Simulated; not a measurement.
# TmB2Co3, PBE: a self-consistent calculation at fixed positions

Program: an electronic-structure code (development build), plane waves with its own PAW datasets. The cell is a crystal's, with a point defect. It was generated, and needn't be a real material.

## Input

Lengths are in Å, energies in eV and positions fractional. Keys for the starting density, mixing and convergence are left out.

```yaml
crystal:
  lattice:
    - [2.331114, 4.280458, 0.169932]
    - [-2.567441, 4.416902, 0.032049]
    - [0.083292, 0.070444, 3.096701]
  atoms:
    - { symbol: Tm, position: [0.990354, 0.997939, 0.989485] }
    - { symbol: B, position: [0.318765, 0.352694, 0.00259] }
    - { symbol: B, position: [0.654597, 0.670402, 0.023036] }
    - { symbol: Co, position: [0.481547, 0.513876, 0.492916] }
    - { symbol: Co, position: [0.493656, 0.00334, 0.523084] }
    - { symbol: Co, position: [0.005492, 0.512776, 0.492787] }
kpoints:
  mp_grid: { grid: [4, 4, 6], shift: [0.0, 0.0, 0.5] }
magnetization:
  spin_polarized: false
scf:
  occupations: { method: fermi_dirac }
  lower_state_search: "off"
hamiltonian:
  pseudopotentials: { kind: paw }
  xc: pbe
basis:
  ecutwfc: 420
```

## Result

- Free energy: -28603.7134 eV per cell, -4767.2856 eV per atom (its zero depends on the PAW datasets)
- Energy extrapolated to zero smearing: -28603.4624 eV per cell
- Valence electrons: 80
- k-points at the start of the run: 48
- Spin: not polarised

Electrons near each atom are the smooth valence density's integral over a sphere (radii in Å: Tm 1.40, B 1.15, Co 1.39). The spheres may overlap, only waves up to 11 Å⁻¹ are summed, and the values aren't ionic charges.

| Atom | Electrons |
|---|---|
| Tm 1 | 21.06 |
| B 2 | 3.05 |
| B 3 | 2.96 |
| Co 4 | 17.39 |
| Co 5 | 17.24 |
| Co 6 | 17.47 |

Long-wave Fourier components of the smooth valence density, as the integral over the cell of the density times exp(-iG·r), in electrons:

| h k l | d, Å | Re | Im |
|---|---|---|---|
| 0 1 0 | 4.366 | 2.00 | 2.56 |
| 1 1 0 | 4.340 | 2.27 | 3.18 |
| 1 0 0 | 4.159 | 2.15 | -1.80 |
| 0 0 1 | 3.090 | -19.4 | 1.51 |
| 1 1 1 | 2.577 | 24.5 | -1.05 |
| 1 0 1 | 2.570 | 24.6 | 2.30 |
| 0 1 -1 | 2.555 | 24.4 | -5.20 |
| 1 2 0 | 2.554 | 4.35 | -0.43 |
| 0 1 1 | 2.491 | 24.4 | 2.27 |
| 1 1 -1 | 2.462 | 24.0 | 0.25 |
| 1 -1 0 | 2.444 | 4.06 | 2.03 |
| 2 1 0 | 2.430 | 4.36 | 2.73 |
| 1 0 -1 | 2.400 | 23.5 | 3.47 |
| 0 2 0 | 2.183 | 42.4 | -3.40 |

This state isn't known to be the ground state. Spin polarisation was switched off, and a magnetic state may lie much lower.
